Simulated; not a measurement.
# Bi2O4HoBr, PBE: a self-consistent calculation at fixed positions

Program: an electronic-structure code (development build), plane waves with its own PAW datasets. The cell matches entry 1526523 of the Crystallography Open Database, at 0.998 times its volume per atom.

## Input

Lengths are in Å, energies in eV and positions fractional. Keys for the starting density, mixing and convergence are left out.

```yaml
crystal:
  lattice:
    - [3.864253, 0.0, 0.0]
    - [0.0, 3.864253, 0.0]
    - [0.0, 0.0, 9.139266]
  atoms:
    - { symbol: Bi, position: [0.5, 0.5, 0.7284] }
    - { symbol: Bi, position: [0.5, 0.5, 0.2716] }
    - { symbol: O, position: [0.5, 0.0, 0.847] }
    - { symbol: O, position: [0.0, 0.5, 0.847] }
    - { symbol: O, position: [0.5, 0.0, 0.153] }
    - { symbol: O, position: [0.0, 0.5, 0.153] }
    - { symbol: Ho, position: [0.0, 0.0, 0.0] }
    - { symbol: Br, position: [0.0, 0.0, 0.5] }
kpoints:
  mp_grid: { grid: [5, 5, 2], shift: [0.5, 0.5, 0.5] }
magnetization:
  spin_polarized: false
scf:
  occupations: { method: fermi_dirac }
  lower_state_search: "off"
hamiltonian:
  pseudopotentials: { kind: paw }
  xc: pbe
basis:
  ecutwfc: 420
```

## Result

- Free energy: -41167.5650 eV per cell, -5145.9456 eV per atom (its zero depends on the PAW datasets)
- Energy extrapolated to zero smearing: -41167.2315 eV per cell
- Valence electrons: 82
- k-points at the start of the run: 6
- Spin: not polarised

Electrons near each atom are the smooth valence density's integral over a sphere (radii in Å: Bi 1.40, O 0.95, Ho 1.40, Br 1.40). The spheres may overlap, only waves up to 11 Å⁻¹ are summed, and the values aren't ionic charges.

| Atom | Electrons |
|---|---|
| Bi 1 | 12.77 |
| Bi 2 | 12.77 |
| O 3 | 5.69 |
| O 4 | 5.69 |
| O 5 | 5.69 |
| O 6 | 5.69 |
| Ho 7 | 18.95 |
| Br 8 | 6.08 |

Long-wave Fourier components of the smooth valence density, as its integral over the cell times exp(-iG·r), in electrons:

| h k l | d, Å | Re | Im |
|---|---|---|---|
| 0 0 1 | 9.139 | 23.0 | 0.00 |
| 0 0 2 | 4.570 | -6.68 | 0.00 |
| 0 1 0 | 3.864 | 0.39 | 0.00 |
| 1 0 0 | 3.864 | 0.39 | 0.00 |
| 0 1 1 | 3.559 | 13.9 | 0.00 |
| 0 1 -1 | 3.559 | 13.9 | 0.00 |
| 1 0 1 | 3.559 | 13.9 | 0.00 |
| 1 0 -1 | 3.559 | 13.9 | 0.00 |
| 0 0 3 | 3.046 | -0.57 | 0.00 |
| 0 1 2 | 2.951 | 31.0 | 0.00 |
| 0 1 -2 | 2.951 | 31.0 | 0.00 |
| 1 0 2 | 2.951 | 31.0 | 0.00 |
| 1 0 -2 | 2.951 | 31.0 | 0.00 |
| 1 1 0 | 2.732 | 12.2 | 0.00 |

This state isn't known to be the ground state.
